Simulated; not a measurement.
# S7SeRb8Mn4, a composed functional: a self-consistent calculation at fixed positions

Program: an electronic-structure code (development build), plane waves with its own PAW datasets. The cell is a crystal's, with a point defect. It was generated, and needn't be a real material.

## Input

Lengths are in Å, energies in eV and positions fractional. Keys for the starting density, mixing and convergence are left out.

```yaml
crystal:
  lattice:
    - [-3.490245, -6.468713, 9.743067]
    - [7.036902, -0.117119, -0.060224]
    - [3.383738, 6.171607, 3.000816]
  atoms:
    - { symbol: S, position: [0.051065, 0.285878, 0.8467] }
    - { symbol: S, position: [0.554953, 0.287782, 0.348792] }
    - { symbol: S, position: [0.445717, 0.708927, 0.642183] }
    - { symbol: S, position: [0.95192, 0.711847, 0.153407] }
    - { symbol: S, position: [0.205462, 0.083481, 0.41205] }
    - { symbol: Se, position: [0.698185, 0.084574, 0.907092] }
    - { symbol: S, position: [0.298599, 0.909759, 0.099035] }
    - { symbol: S, position: [0.800793, 0.910237, 0.603898] }
    - { symbol: Rb, position: [0.430308, 0.193166, 0.730423] }
    - { symbol: Rb, position: [0.930129, 0.200129, 0.219196] }
    - { symbol: Rb, position: [0.074839, 0.805691, 0.776397] }
    - { symbol: Rb, position: [0.5738, 0.810453, 0.272727] }
    - { symbol: Rb, position: [0.32372, 0.490953, 0.026141] }
    - { symbol: Rb, position: [0.823562, 0.490072, 0.520448] }
    - { symbol: Rb, position: [0.174524, 0.512795, 0.481079] }
    - { symbol: Rb, position: [0.680194, 0.502883, 0.972484] }
    - { symbol: Mn, position: [0.120122, 0.000371, 0.125857] }
    - { symbol: Mn, position: [0.623574, 0.996222, 0.625352] }
    - { symbol: Mn, position: [0.379712, 0.011383, 0.374623] }
    - { symbol: Mn, position: [0.876752, 0.003876, 0.867477] }
kpoints:
  mp_grid: { grid: [2, 3, 3], shift: [0.5, 0.5, 0.5] }
magnetization:
  spin_polarized: false
scf:
  occupations: { method: fermi_dirac }
  lower_state_search: "off"
hamiltonian:
  pseudopotentials: { kind: paw }
  xc:
    exchange: { pbe: { weight: 1.0, kappa: 1.104, mu: 0.2509 } }
    correlation: pbesol
basis:
  ecutwfc: 420
```

## Result

- Free energy: -53941.1205 eV per cell, -2697.0560 eV per atom (its zero depends on the PAW datasets)
- Energy extrapolated to zero smearing: -53940.6830 eV per cell
- Valence electrons: 190
- k-points at the start of the run: 9
- Spin: not polarised

Electrons near each atom are the smooth valence density's integral over a sphere (radii in Å: S 1.32, Se 1.40, Rb 1.40, Mn 1.40). The spheres may overlap, only waves up to 11 Å⁻¹ are summed, and the values aren't ionic charges.

| Atom | Electrons |
|---|---|
| S 1 | 5.35 |
| S 2 | 5.33 |
| S 3 | 5.32 |
| S 4 | 5.33 |
| S 5 | 5.33 |
| Se 6 | 15.16 |
| S 7 | 5.32 |
| S 8 | 5.37 |
| Rb 9 | 7.49 |
| Rb 10 | 7.49 |
| Rb 11 | 7.49 |
| Rb 12 | 7.50 |
| Rb 13 | 7.48 |
| Rb 14 | 7.49 |
| Rb 15 | 7.49 |
| Rb 16 | 7.49 |
| Mn 17 | 14.31 |
| Mn 18 | 14.36 |
| Mn 19 | 14.34 |
| Mn 20 | 14.40 |

Long-wave Fourier components of the smooth valence density, as its integral over the cell times exp(-iG·r), in electrons:

| h k l | d, Å | Re | Im |
|---|---|---|---|
| 1 0 0 | 11.590 | -2.95 | 9.64 |
| 0 0 1 | 6.858 | 7.74 | 5.95 |
| 1 0 -1 | 6.296 | 51.7 | 8.80 |
| 0 1 0 | 6.232 | 56.3 | -5.80 |
| 1 -1 -1 | 6.052 | 45.6 | 8.95 |
| 1 -1 0 | 6.033 | -7.94 | 5.81 |
| 0 1 1 | 5.866 | 8.93 | 0.49 |
| 2 0 0 | 5.795 | -5.47 | -6.10 |
| 1 0 1 | 5.574 | -6.45 | 6.34 |
| 1 1 0 | 5.069 | 1.46 | 9.74 |
| 2 -1 -1 | 4.973 | -5.26 | -5.46 |
| 2 0 -1 | 4.763 | -8.80 | 0.15 |
| 2 -1 0 | 4.763 | -1.96 | -8.41 |
| 1 1 1 | 4.678 | -2.64 | 9.08 |

This state isn't known to be the ground state.
